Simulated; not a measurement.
# Al2Ag2O4, PBE: a self-consistent calculation at fixed positions

Program: an electronic-structure code (development build), plane waves with its own PAW datasets. The cell is a known structure type with other elements put in, then strained and with its atoms displaced. It was generated, and needn't be a real material.

## Input

Lengths are in Å, energies in eV and positions fractional. Keys for the starting density, mixing and convergence are left out.

```yaml
crystal:
  lattice:
    - [3.319448, 0.026859, -0.025147]
    - [-1.636463, 2.774005, 0.030096]
    - [-0.088947, 0.071569, 11.950567]
  atoms:
    - { symbol: Al, position: [0.980095, 0.976557, 0.992416] }
    - { symbol: Al, position: [0.972469, 0.969066, 0.492992] }
    - { symbol: Ag, position: [0.336899, 0.68402, 0.244916] }
    - { symbol: Ag, position: [0.621898, 0.294337, 0.739501] }
    - { symbol: O, position: [0.372449, 0.68081, 0.099492] }
    - { symbol: O, position: [0.698955, 0.33305, 0.584174] }
    - { symbol: O, position: [0.290448, 0.671584, 0.41845] }
    - { symbol: O, position: [0.637511, 0.354575, 0.912693] }
kpoints:
  mp_grid: { grid: [6, 6, 2], shift: [0.0, 0.5, 0.5] }
magnetization:
  spin_polarized: false
scf:
  occupations: { method: fermi_dirac }
  lower_state_search: "off"
hamiltonian:
  pseudopotentials: { kind: paw }
  xc: pbe
basis:
  ecutwfc: 420
```

## Result

- Free energy: -18526.9343 eV per cell, -2315.8668 eV per atom (its zero depends on the PAW datasets)
- Energy extrapolated to zero smearing: -18526.9301 eV per cell
- Valence electrons: 68
- k-points at the start of the run: 36
- Spin: not polarised

Electrons near each atom are the smooth valence density's integral over a sphere (radii in Å: Al 1.40, Ag 1.40, O 0.95). The spheres may overlap, only waves up to 11 Å⁻¹ are summed, and the values aren't ionic charges.

| Atom | Electrons |
|---|---|
| Al 1 | 2.03 |
| Al 2 | 2.25 |
| Ag 3 | 18.67 |
| Ag 4 | 18.37 |
| O 5 | 5.76 |
| O 6 | 5.72 |
| O 7 | 5.68 |
| O 8 | 5.66 |

Long-wave Fourier components of the smooth valence density, as the integral over the cell of the density times exp(-iG·r), in electrons:

| h k l | d, Å | Re | Im |
|---|---|---|---|
| 0 0 1 | 11.949 | -1.06 | -0.33 |
| 0 0 2 | 5.974 | -20.0 | -3.46 |
| 0 0 3 | 3.983 | -0.53 | 0.44 |
| 0 0 4 | 2.987 | 15.1 | 6.08 |
| 1 0 0 | 2.873 | -22.9 | -1.75 |
| 1 -1 0 | 2.831 | -20.5 | -1.30 |
| 1 0 -1 | 2.797 | 23.6 | 1.78 |
| 1 0 1 | 2.789 | -28.2 | -2.70 |
| 0 1 0 | 2.787 | -16.2 | 0.09 |
| 1 -1 -1 | 2.767 | -24.2 | -0.90 |
| 1 -1 1 | 2.743 | 30.7 | 2.63 |
| 0 1 1 | 2.722 | 29.3 | 2.30 |
| 0 1 -1 | 2.707 | -29.2 | 0.14 |
| 1 0 -2 | 2.596 | 9.20 | 0.21 |

This state isn't known to be the ground state.
